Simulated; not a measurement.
# Tl4Pb2F2S8, r2SCAN: a self-consistent calculation at fixed positions

Program: an electronic-structure code (development build), plane waves with its own PAW datasets. The cell is a known structure type with other elements put in, then strained and with its atoms displaced. It was generated, and needn't be a real material.

## Input

Lengths are in Å, energies in eV and positions fractional. Keys for the starting density, mixing and convergence are left out.

```yaml
crystal:
  lattice:
    - [-0.060848, 8.182512, 0.179683]
    - [7.405906, -4.148473, -0.325374]
    - [2.304038, -0.154753, -6.479288]
  atoms:
    - { symbol: Tl, position: [0.648203, 0.548657, 0.732313] }
    - { symbol: Tl, position: [0.110523, 0.490548, 0.749688] }
    - { symbol: Tl, position: [0.368349, 0.516738, 0.238296] }
    - { symbol: Tl, position: [0.875066, 0.509532, 0.256923] }
    - { symbol: Pb, position: [0.610168, 0.963376, 0.742959] }
    - { symbol: Pb, position: [0.329615, 0.95903, 0.237499] }
    - { symbol: F, position: [0.108601, 0.008323, 0.741377] }
    - { symbol: F, position: [0.876878, 0.017496, 0.223206] }
    - { symbol: S, position: [0.208007, 0.167039, 0.046008] }
    - { symbol: S, position: [0.04175, 0.793465, 0.506664] }
    - { symbol: S, position: [0.819943, 0.815905, 0.984127] }
    - { symbol: S, position: [0.972028, 0.205884, 0.485934] }
    - { symbol: S, position: [0.443758, 0.213494, 0.531671] }
    - { symbol: S, position: [0.251667, 0.81817, 0.923486] }
    - { symbol: S, position: [0.561701, 0.753735, 0.482904] }
    - { symbol: S, position: [0.73958, 0.209759, 0.045859] }
kpoints:
  mp_grid: { grid: [3, 3, 3], shift: [0.5, 0.0, 0.0] }
magnetization:
  spin_polarized: false
scf:
  occupations: { method: gaussian, width: 0.0128 }
  lower_state_search: "off"
hamiltonian:
  pseudopotentials: { kind: paw }
  xc: r2scan
basis:
  ecutwfc: 500
```

## Result

- Free energy: -78534.4069 eV per cell, -4908.4004 eV per atom (its zero depends on the PAW datasets)
- Energy extrapolated to zero smearing: -78534.4059 eV per cell
- Valence electrons: 142
- k-points at the start of the run: 14
- Spin: not polarised

Electrons near each atom are the smooth valence density's integral over a sphere (radii in Å: Tl 1.40, Pb 1.40, F 0.96, S 1.32). The spheres may overlap, only waves up to 11 Å⁻¹ are summed, and the values aren't ionic charges.

| Atom | Electrons |
|---|---|
| Tl 1 | 11.21 |
| Tl 2 | 11.11 |
| Tl 3 | 11.12 |
| Tl 4 | 11.10 |
| Pb 5 | 11.87 |
| Pb 6 | 12.02 |
| F 7 | 6.55 |
| F 8 | 6.55 |
| S 9 | 5.07 |
| S 10 | 5.13 |
| S 11 | 4.96 |
| S 12 | 4.95 |
| S 13 | 4.99 |
| S 14 | 5.10 |
| S 15 | 5.26 |
| S 16 | 4.96 |

Long-wave Fourier components of the smooth valence density, as its integral over the cell times exp(-iG·r), in electrons:

| h k l | d, Å | Re | Im |
|---|---|---|---|
| 1 0 0 | 7.029 | 0.82 | -1.55 |
| 1 -1 0 | 7.024 | -2.26 | 0.89 |
| 0 1 0 | 6.870 | 4.69 | 9.24 |
| 0 0 1 | 6.398 | -0.67 | 0.23 |
| 0 1 1 | 5.870 | 0.30 | 0.15 |
| 1 -1 -1 | 5.363 | 3.68 | -2.16 |
| 1 0 1 | 5.129 | -4.82 | -3.32 |
| 1 0 -1 | 4.414 | 8.72 | 0.51 |
| 1 -1 1 | 4.278 | -6.31 | 1.76 |
| 2 -1 0 | 4.088 | -7.18 | -0.14 |
| 1 -2 -1 | 4.063 | 3.13 | -3.30 |
| 0 1 -1 | 4.009 | 8.22 | -1.31 |
| 1 1 0 | 3.997 | -3.73 | -9.07 |
| 1 -2 0 | 3.994 | -4.72 | -1.86 |

This state isn't known to be the ground state.
